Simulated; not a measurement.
# Rb2TiNaF6, HSE06: a self-consistent calculation at fixed positions

Program: an electronic-structure code (development build), plane waves with its own PAW datasets. The cell is a known structure type with other elements put in, at an estimated volume. It was generated, and needn't be a real material.

## Input

Lengths are in Å, energies in eV and positions fractional. Keys for the starting density, mixing and convergence are left out.

```yaml
crystal:
  lattice:
    - [0.0, 4.291613, 4.291613]
    - [4.291613, 0.0, 4.291613]
    - [4.291613, 4.291613, 0.0]
  atoms:
    - { symbol: Rb, position: [0.25, 0.25, 0.25] }
    - { symbol: Rb, position: [0.75, 0.75, 0.75] }
    - { symbol: Ti, position: [0.0, 0.0, 0.0] }
    - { symbol: Na, position: [0.5, 0.5, 0.5] }
    - { symbol: F, position: [0.765, 0.235, 0.235] }
    - { symbol: F, position: [0.235, 0.765, 0.235] }
    - { symbol: F, position: [0.235, 0.765, 0.765] }
    - { symbol: F, position: [0.765, 0.235, 0.765] }
    - { symbol: F, position: [0.235, 0.235, 0.765] }
    - { symbol: F, position: [0.765, 0.765, 0.235] }
kpoints:
  mp_grid: { grid: [2, 2, 2], shift: [0, 0, 0] }
magnetization:
  spin_polarized: false
scf:
  occupations: { method: fermi_dirac, width: 0.0208 }
hamiltonian:
  pseudopotentials: { kind: paw }
  xc: hse06
basis:
  ecutwfc: 420
```

## Result

The hybrid ran on the mesh above. Its free energy and density were then corrected to a 4×4×4 mesh, by adding the change that a PBE run showed between the two meshes.

- Free energy: -15387.6457 eV per cell, -1538.7646 eV per atom (its zero depends on the PAW datasets)
- Valence electrons: 81
- k-points at the start of the run: 3
- Spin: not polarised

Electrons near each atom are the smooth valence density's integral over a sphere (radii in Å: Rb 1.40, Ti 1.40, Na 1.40, F 0.96). The spheres may overlap, only waves up to 11 Å⁻¹ are summed, and the values aren't ionic charges.

| Atom | Electrons |
|---|---|
| Rb 1 | 7.46 |
| Rb 2 | 7.46 |
| Ti 3 | 11.25 |
| Na 4 | 8.44 |
| F 5 | 6.75 |
| F 6 | 6.75 |
| F 7 | 6.75 |
| F 8 | 6.75 |
| F 9 | 6.75 |
| F 10 | 6.75 |

Long-wave Fourier components of the smooth valence density, as its integral over the cell times exp(-iG·r), in electrons:

| h k l | d, Å | Re | Im |
|---|---|---|---|
| 0 0 1 | 4.955 | 5.32 | 0.00 |
| 0 1 0 | 4.955 | 5.32 | 0.00 |
| 1 0 0 | 4.955 | 5.32 | 0.00 |
| 1 1 1 | 4.955 | 5.32 | 0.00 |
| 0 1 1 | 4.292 | 17.5 | 0.00 |
| 1 0 1 | 4.292 | 17.5 | 0.00 |
| 1 1 0 | 4.292 | 17.5 | 0.00 |
| 1 2 1 | 3.035 | 11.6 | 0.00 |
| 2 1 1 | 3.035 | 11.6 | 0.00 |
| 0 1 -1 | 3.035 | 11.6 | 0.00 |
| 1 0 -1 | 3.035 | 11.6 | 0.00 |
| 1 1 2 | 3.035 | 11.6 | 0.00 |
| 1 -1 0 | 3.035 | 11.6 | 0.00 |
| 0 1 2 | 2.588 | -0.84 | 0.00 |

This state isn't known to be the ground state.
